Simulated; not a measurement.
# Hg2Lu4, PBE: a self-consistent calculation at fixed positions

Program: an electronic-structure code (development build), plane waves with its own PAW datasets. The cell is a known structure type with other elements put in, then strained and with its atoms displaced. It was generated, and needn't be a real material.

## Input

Lengths are in Å, energies in eV and positions fractional. Keys for the starting density, mixing and convergence are left out.

```yaml
crystal:
  lattice:
    - [0.008224, 0.080424, 4.288388]
    - [5.976033, -5.616082, 2.048483]
    - [6.22365, 5.871922, -2.02668]
  atoms:
    - { symbol: Hg, position: [0.963629, 0.024152, 0.995022] }
    - { symbol: Lu, position: [0.450104, 0.011828, 0.275632] }
    - { symbol: Lu, position: [0.544819, 0.273101, 0.99237] }
    - { symbol: Lu, position: [0.131934, 0.985878, 0.731425] }
    - { symbol: Lu, position: [0.871416, 0.720176, 0.011086] }
    - { symbol: Hg, position: [0.752101, 0.478047, 0.499172] }
kpoints:
  mp_grid: { grid: [5, 3, 2], shift: [0.0, 0.0, 0.5] }
magnetization:
  spin_polarized: false
scf:
  occupations: { method: fermi_dirac }
  lower_state_search: "off"
hamiltonian:
  pseudopotentials: { kind: paw }
  xc: pbe
basis:
  ecutwfc: 420
```

## Result

- Free energy: -86550.4872 eV per cell, -14425.0812 eV per atom (its zero depends on the PAW datasets)
- Energy extrapolated to zero smearing: -86550.3416 eV per cell
- Valence electrons: 140
- k-points at the start of the run: 15
- Spin: not polarised

Electrons near each atom are the smooth valence density's integral over a sphere (radii in Å: Hg 1.40, Lu 1.40). The spheres may overlap, only waves up to 11 Å⁻¹ are summed, and the values aren't ionic charges.

| Atom | Electrons |
|---|---|
| Hg 1 | 19.06 |
| Lu 2 | 22.64 |
| Lu 3 | 22.85 |
| Lu 4 | 22.73 |
| Lu 5 | 22.68 |
| Hg 6 | 18.44 |

Long-wave Fourier components of the smooth valence density, as its integral over the cell times exp(-iG·r), in electrons:

| h k l | d, Å | Re | Im |
|---|---|---|---|
| 0 0 1 | 8.572 | 40.4 | 0.13 |
| 0 1 0 | 8.212 | 38.9 | -5.23 |
| 0 1 1 | 6.096 | 20.8 | 0.48 |
| 0 1 -1 | 5.777 | 22.4 | -1.28 |
| 0 0 2 | 4.286 | 32.8 | 1.99 |
| 0 2 0 | 4.106 | 31.2 | -1.45 |
| 1 0 0 | 4.068 | 4.32 | 17.9 |
| 1 1 0 | 4.047 | 4.24 | -3.29 |
| 1 0 -1 | 4.040 | 1.65 | -19.8 |
| 1 1 -1 | 3.971 | -1.96 | 11.8 |
| 0 1 2 | 3.886 | -38.0 | -2.19 |
| 0 2 1 | 3.783 | -48.2 | -9.08 |
| 0 1 -2 | 3.719 | -48.0 | -7.32 |
| 0 2 -1 | 3.628 | -34.2 | -10.4 |

This state isn't known to be the ground state.
